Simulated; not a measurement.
# Co4C4O12, a composed functional: a self-consistent calculation at fixed positions

Program: an electronic-structure code (development build), plane waves with its own PAW datasets. The cell is a crystal's, with a point defect. It was generated, and needn't be a real material.

## Input

Lengths are in Å, energies in eV and positions fractional. Keys for the starting density, mixing and convergence are left out.

```yaml
crystal:
  lattice:
    - [7.126457, 4.089407, -0.162123]
    - [-2.400105, 4.132049, 0.006458]
    - [-0.077873, -2.791678, 5.031662]
  atoms:
    - { symbol: Co, position: [0.993252, 0.981096, 0.9928] }
    - { symbol: Co, position: [0.495156, 0.512898, 0.023462] }
    - { symbol: Co, position: [0.247352, 0.719613, 0.484209] }
    - { symbol: Co, position: [0.723275, 0.245532, 0.471891] }
    - { symbol: C, position: [0.111658, 0.366578, 0.744003] }
    - { symbol: O, position: [0.598495, 0.900149, 0.756319] }
    - { symbol: C, position: [0.379316, 0.136758, 0.23385] }
    - { symbol: C, position: [0.877096, 0.60298, 0.245362] }
    - { symbol: C, position: [0.262888, 0.227291, 0.739548] }
    - { symbol: O, position: [0.767822, 0.72164, 0.723586] }
    - { symbol: O, position: [0.130486, 0.668147, 0.756689] }
    - { symbol: O, position: [0.62425, 0.147154, 0.766129] }
    - { symbol: O, position: [0.494297, 0.726587, 0.760145] }
    - { symbol: O, position: [0.966346, 0.242775, 0.734124] }
    - { symbol: O, position: [0.223916, 0.273859, 0.260668] }
    - { symbol: O, position: [0.743756, 0.795006, 0.266153] }
    - { symbol: O, position: [0.381106, 0.848458, 0.235512] }
    - { symbol: O, position: [0.886355, 0.346514, 0.259556] }
    - { symbol: O, position: [0.015392, 0.754413, 0.257941] }
    - { symbol: O, position: [0.517307, 0.289776, 0.26122] }
kpoints:
  mp_grid: { grid: [3, 4, 4], shift: [0.0, 0.0, 0.5] }
magnetization:
  spin_polarized: false
scf:
  occupations: { method: fermi_dirac, width: 0.0434 }
  lower_state_search: "off"
hamiltonian:
  pseudopotentials: { kind: paw }
  xc: { exchange: { rpw86: 0.41, slater: 0.59 }, correlation: vwn5 }
basis:
  ecutwfc: 420
```

## Result

- Free energy: -28209.3940 eV per cell, -1410.4697 eV per atom (its zero depends on the PAW datasets)
- Energy extrapolated to zero smearing: -28209.3410 eV per cell
- Valence electrons: 156
- k-points at the start of the run: 24
- Spin: not polarised

Electrons near each atom are the smooth valence density's integral over a sphere (radii in Å: Co 1.39, C 1.06, O 0.95). The spheres may overlap, only waves up to 11 Å⁻¹ are summed, and the values aren't ionic charges.

| Atom | Electrons |
|---|---|
| Co 1 | 16.34 |
| Co 2 | 16.60 |
| Co 3 | 16.56 |
| Co 4 | 16.69 |
| C 5 | 5.05 |
| O 6 | 6.79 |
| C 7 | 5.10 |
| C 8 | 5.45 |
| C 9 | 3.84 |
| O 10 | 5.51 |
| O 11 | 5.73 |
| O 12 | 6.19 |
| O 13 | 6.13 |
| O 14 | 5.85 |
| O 15 | 5.72 |
| O 16 | 5.75 |
| O 17 | 5.78 |
| O 18 | 5.93 |
| O 19 | 5.88 |
| O 20 | 5.98 |

Long-wave Fourier components of the smooth valence density, as the integral over the cell of the density times exp(-iG·r), in electrons:

| h k l | d, Å | Re | Im |
|---|---|---|---|
| 1 0 0 | 7.842 | -3.25 | 3.77 |
| 0 0 1 | 5.005 | -1.34 | -5.66 |
| 1 0 -1 | 4.942 | 2.82 | -1.60 |
| 0 1 0 | 4.317 | -1.63 | 5.37 |
| 0 1 -1 | 4.308 | 7.82 | -1.77 |
| 1 -1 0 | 4.013 | -3.77 | 4.20 |
| 1 1 -1 | 3.992 | -0.40 | 0.71 |
| 2 0 0 | 3.921 | 5.29 | -4.86 |
| 1 0 1 | 3.742 | -2.42 | 0.00 |
| 2 0 -1 | 3.664 | 32.0 | 2.27 |
| 1 -1 1 | 3.591 | 29.3 | -1.28 |
| 1 1 0 | 3.586 | 32.2 | 6.76 |
| 2 -1 0 | 3.116 | 4.01 | -2.19 |
| 2 1 -1 | 3.099 | -3.14 | -3.35 |

This state isn't known to be the ground state. Spin polarisation was switched off, and a magnetic state may lie much lower.
